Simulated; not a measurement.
# F9PtMn, a composed functional: a self-consistent calculation at fixed positions

Program: an electronic-structure code (development build), plane waves with its own PAW datasets. The system is an isolated atom, molecule or cluster in a periodic box.

## Input

Lengths are in Å, energies in eV and positions fractional. Keys for the starting density, mixing and convergence are left out.

```yaml
crystal:
  lattice:
    - [11.915291, 0.0, 0.0]
    - [0.0, 11.939162, 0.0]
    - [0.0, 0.0, 12.343318]
  atoms:
    - { symbol: F, position: [0.342960462, 0.673488398, 0.545766334] }
    - { symbol: F, position: [0.57212679, 0.676510689, 0.574183432] }
    - { symbol: F, position: [0.324137398, 0.506708079, 0.671787833] }
    - { symbol: F, position: [0.548491044, 0.490504321, 0.687102668] }
    - { symbol: F, position: [0.675862602, 0.538274234, 0.374931481] }
    - { symbol: F, position: [0.451019109, 0.638139433, 0.318946166] }
    - { symbol: F, position: [0.469267182, 0.488600008, 0.497401275] }
    - { symbol: Pt, position: [0.447717015, 0.583790938, 0.617914079] }
    - { symbol: F, position: [0.574372991, 0.323489311, 0.362778403] }
    - { symbol: F, position: [0.354141943, 0.423030805, 0.312897332] }
    - { symbol: Mn, position: [0.516490762, 0.479762052, 0.342339321] }
kpoints:
  mp_grid: { grid: [1, 1, 1], shift: [0.0, 0.0, 0.0] }
magnetization:
  spin_polarized: false
scf:
  occupations: { method: gaussian, width: 0.1311 }
  lower_state_search: "off"
hamiltonian:
  pseudopotentials: { kind: paw }
  xc: { exchange: r2scan, correlation: pbe }
basis:
  ecutwfc: 500
```

## Result

- Free energy: -23710.7162 eV per cell, -2155.5197 eV per atom (its zero depends on the PAW datasets)
- Energy extrapolated to zero smearing: -23710.6280 eV per cell
- Valence electrons: 96
- k-points at the start of the run: 1
- Spin: not polarised

Electrons near each atom are the smooth valence density's integral over a sphere (radii in Å: F 0.96, Pt 1.40, Mn 1.40). The spheres may overlap, only waves up to 11 Å⁻¹ are summed, and the values aren't ionic charges.

| Atom | Electrons |
|---|---|
| F 1 | 6.70 |
| F 2 | 6.67 |
| F 3 | 6.71 |
| F 4 | 6.73 |
| F 5 | 6.54 |
| F 6 | 6.55 |
| F 7 | 6.72 |
| Pt 8 | 17.64 |
| F 9 | 6.56 |
| F 10 | 6.54 |
| Mn 11 | 14.01 |

Long-wave Fourier components of the smooth valence density, as its integral over the cell times exp(-iG·r), in electrons:

| h k l | d, Å | Re | Im |
|---|---|---|---|
| 0 0 1 | 12.343 | -61.4 | -6.01 |
| 0 1 0 | 11.939 | -76.3 | 15.9 |
| 1 0 0 | 11.915 | -76.9 | -10.5 |
| 0 1 1 | 8.582 | 34.4 | -9.95 |
| 0 1 -1 | 8.582 | 60.2 | -18.1 |
| 1 0 1 | 8.573 | 57.4 | 11.1 |
| 1 0 -1 | 8.573 | 41.1 | 0.62 |
| 1 1 0 | 8.434 | 66.9 | -3.73 |
| 1 -1 0 | 8.434 | 55.3 | 21.0 |
| 1 1 1 | 6.963 | -40.0 | 4.43 |
| 1 1 -1 | 6.963 | -46.3 | 7.37 |
| 1 -1 1 | 6.963 | -50.8 | -20.1 |
| 1 -1 -1 | 6.963 | -15.8 | -9.51 |
| 0 0 2 | 6.172 | -5.97 | 1.04 |

This state isn't known to be the ground state.
